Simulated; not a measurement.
# Zn4Cd, PBE: a self-consistent calculation at fixed positions

Program: an electronic-structure code (development build), plane waves with its own PAW datasets. The cell is a crystal's, with a point defect. It was generated, and needn't be a real material.

## Input

Lengths are in Å, energies in eV and positions fractional. Keys for the starting density, mixing and convergence are left out.

```yaml
crystal:
  lattice:
    - [4.457718, 2.573883, -0.001352]
    - [-1.486813, 2.575454, -0.002066]
    - [0.000662, -0.004045, 5.522444]
  atoms:
    - { symbol: Zn, position: [0.164804, 0.496664, 0.2451] }
    - { symbol: Zn, position: [0.669795, 0.966622, 0.244045] }
    - { symbol: Zn, position: [0.346158, 0.993444, 0.742805] }
    - { symbol: Zn, position: [0.834635, 0.472124, 0.749594] }
    - { symbol: Cd, position: [0.995259, 0.944432, 0.466344] }
kpoints:
  mp_grid: { grid: [4, 6, 3], shift: [0.5, 0.0, 0.5] }
magnetization:
  spin_polarized: false
scf:
  occupations: { method: fermi_dirac }
  lower_state_search: "off"
hamiltonian:
  pseudopotentials: { kind: paw }
  xc: pbe
basis:
  ecutwfc: 420
```

## Result

- Free energy: -21523.4405 eV per cell, -4304.6881 eV per atom (its zero depends on the PAW datasets)
- Energy extrapolated to zero smearing: -21523.4119 eV per cell
- Valence electrons: 68
- k-points at the start of the run: 36
- Spin: not polarised

Electrons near each atom are the smooth valence density's integral over a sphere (radii in Å: Zn 1.40, Cd 1.40). The spheres may overlap, only waves up to 11 Å⁻¹ are summed, and the values aren't ionic charges.

| Atom | Electrons |
|---|---|
| Zn 1 | 12.07 |
| Zn 2 | 11.55 |
| Zn 3 | 11.16 |
| Zn 4 | 11.46 |
| Cd 5 | 20.09 |

Long-wave Fourier components of the smooth valence density, as its integral over the cell times exp(-iG·r), in electrons:

| h k l | d, Å | Re | Im |
|---|---|---|---|
| 0 0 1 | 5.522 | -16.9 | -3.67 |
| 1 0 0 | 5.147 | 16.8 | 1.08 |
| 1 0 -1 | 3.766 | -14.6 | 4.00 |
| 1 0 1 | 3.764 | -14.9 | -4.11 |
| 0 1 0 | 2.974 | 12.5 | 5.06 |
| 0 0 2 | 2.761 | -20.5 | 3.36 |
| 0 1 -1 | 2.620 | -14.7 | -1.88 |
| 0 1 1 | 2.617 | -7.99 | -6.14 |
| 1 1 0 | 2.575 | -4.71 | 3.08 |
| 1 -1 0 | 2.575 | -4.21 | -1.72 |
| 2 0 0 | 2.574 | -2.28 | 1.38 |
| 1 0 -2 | 2.434 | 11.0 | -5.17 |
| 1 0 2 | 2.433 | 9.91 | 4.93 |
| 1 1 -1 | 2.335 | -35.0 | -3.28 |

This state isn't known to be the ground state.
